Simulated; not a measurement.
# FeKS2O8, r2SCAN +U: a self-consistent calculation at fixed positions

Program: an electronic-structure code (development build), plane waves with its own PAW datasets. The cell is strained, with displaced atoms. It was generated, and needn't be a real material.

## Input

Lengths are in Å, energies in eV and positions fractional. Keys for the starting density, mixing and convergence are left out.

```yaml
crystal:
  lattice:
    - [4.028777, 2.481419, 0.020368]
    - [4.079823, -2.562172, 0.051279]
    - [0.600271, 0.040413, -7.68077]
  atoms:
    - { symbol: Fe, position: [0.01959, 0.011776, 0.992927] }
    - { symbol: K, position: [0.994521, 0.007932, 0.508255] }
    - { symbol: S, position: [0.373322, 0.36691, 0.792952] }
    - { symbol: S, position: [0.61221, 0.62995, 0.215658] }
    - { symbol: O, position: [0.250492, 0.218119, 0.924538] }
    - { symbol: O, position: [0.766907, 0.751104, 0.058551] }
    - { symbol: O, position: [0.306485, 0.309163, 0.6184] }
    - { symbol: O, position: [0.721165, 0.683057, 0.374433] }
    - { symbol: O, position: [0.699834, 0.23777, 0.829934] }
    - { symbol: O, position: [0.759465, 0.305099, 0.17516] }
    - { symbol: O, position: [0.281862, 0.767608, 0.183404] }
    - { symbol: O, position: [0.237709, 0.703563, 0.820329] }
kpoints:
  mp_grid: { grid: [4, 4, 3], shift: [0.0, 0.5, 0.5] }
magnetization:
  spin_polarized: false
scf:
  occupations: { method: fermi_dirac }
  lower_state_search: "off"
hamiltonian:
  pseudopotentials: { kind: paw }
  xc: r2scan
  hubbard:
    projectors: all-electron-ortho-atomic
    sites: [{ species: Fe, l: d, u_eff: 4.4 }]
basis:
  ecutwfc: 500
```

## Result

- Free energy: -12382.4498 eV per cell, -1031.8708 eV per atom (its zero depends on the PAW datasets)
- Energy extrapolated to zero smearing: -12382.3856 eV per cell
- Valence electrons: 85
- k-points at the start of the run: 24
- Spin: not polarised

Electrons near each atom are the smooth valence density's integral over a sphere (radii in Å: Fe 1.40, K 1.40, S 1.32, O 0.95). The spheres may overlap, only waves up to 11 Å⁻¹ are summed, and the values aren't ionic charges.

| Atom | Electrons |
|---|---|
| Fe 1 | 16.40 |
| K 2 | 7.83 |
| S 3 | 10.61 |
| S 4 | 10.27 |
| O 5 | 6.07 |
| O 6 | 5.79 |
| O 7 | 5.95 |
| O 8 | 5.98 |
| O 9 | 6.09 |
| O 10 | 6.04 |
| O 11 | 6.05 |
| O 12 | 6.01 |

Eigenvalues of the Hubbard occupation matrices (for one spin):

- Fe 1 3d: 0.15 0.17 0.84 0.98 0.99

Long-wave Fourier components of the smooth valence density, as its integral over the cell times exp(-iG·r), in electrons:

| h k l | d, Å | Re | Im |
|---|---|---|---|
| 0 0 1 | 7.685 | 21.7 | 1.25 |
| 0 1 0 | 4.320 | 9.47 | -1.26 |
| 1 0 0 | 4.239 | 10.1 | -1.49 |
| 1 1 0 | 4.044 | 19.7 | -2.30 |
| 0 0 2 | 3.843 | 7.83 | 1.84 |
| 0 1 1 | 3.809 | 23.6 | 0.96 |
| 1 0 1 | 3.787 | 22.2 | -1.32 |
| 0 1 -1 | 3.723 | -7.02 | -2.32 |
| 1 1 1 | 3.686 | -4.59 | -2.49 |
| 1 0 -1 | 3.641 | -8.10 | -1.17 |
| 1 1 -1 | 3.481 | 25.9 | -3.07 |
| 1 0 2 | 2.915 | 19.3 | 0.33 |
| 0 1 2 | 2.910 | 20.0 | -0.54 |
| 1 1 2 | 2.887 | -0.59 | -2.34 |

This state isn't known to be the ground state.
